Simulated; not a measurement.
# TbHg, a composed functional: a self-consistent calculation at fixed positions

Program: an electronic-structure code (development build), plane waves with its own PAW datasets. The cell is a known structure type with other elements put in, at an estimated volume. It was generated, and needn't be a real material.

## Input

Lengths are in Å, energies in eV and positions fractional. Keys for the starting density, mixing and convergence are left out.

```yaml
crystal:
  lattice:
    - [3.715159, 0.0, 0.0]
    - [0.0, 3.715159, 0.0]
    - [0.0, 0.0, 3.715159]
  atoms:
    - { symbol: Tb, position: [0.5, 0.5, 0.5] }
    - { symbol: Hg, position: [0.0, 0.0, 0.0] }
kpoints:
  mp_grid: { grid: [5, 5, 5], shift: [0.0, 0.0, 0.0] }
magnetization:
  spin_polarized: false
scf:
  occupations: { method: fermi_dirac }
  lower_state_search: standard
hamiltonian:
  pseudopotentials: { kind: paw }
  xc: { exchange: r2scan, correlation: pbe }
basis:
  ecutwfc: 500
```

## Result

- Free energy: -23777.2197 eV per cell, -11888.6098 eV per atom (its zero depends on the PAW datasets)
- Energy extrapolated to zero smearing: -23777.1408 eV per cell
- Valence electrons: 39
- k-points at the start of the run: 63 (the crystal's symmetry wasn't imposed)
- Spin: not polarised

Electrons near each atom are the smooth valence density's integral over a sphere (radii in Å: Tb 1.40, Hg 1.40). The spheres may overlap, only waves up to 11 Å⁻¹ are summed, and the values aren't ionic charges.

| Atom | Electrons |
|---|---|
| Tb 1 | 16.77 |
| Hg 2 | 18.71 |

Long-wave Fourier components of the smooth valence density, as its integral over the cell times exp(-iG·r), in electrons:

| h k l | d, Å | Re | Im |
|---|---|---|---|
| 0 0 1 | 3.715 | 1.27 | 0.00 |
| 0 1 0 | 3.715 | 1.27 | 0.00 |
| 1 0 0 | 3.715 | 1.27 | 0.00 |
| 0 1 1 | 2.627 | 21.4 | 0.00 |
| 0 1 -1 | 2.627 | 21.4 | 0.00 |
| 1 0 1 | 2.627 | 21.4 | 0.00 |
| 1 0 -1 | 2.627 | 21.4 | 0.00 |
| 1 1 0 | 2.627 | 21.4 | 0.00 |
| 1 -1 0 | 2.627 | 21.4 | 0.00 |
| 0 0 2 | 1.858 | 13.8 | 0.00 |
| 0 2 0 | 1.858 | 13.8 | 0.00 |
| 2 0 0 | 1.858 | 13.8 | 0.00 |
| 0 1 2 | 1.661 | -0.29 | 0.00 |
| 0 1 -2 | 1.661 | -0.29 | 0.00 |

This state isn't known to be the ground state.
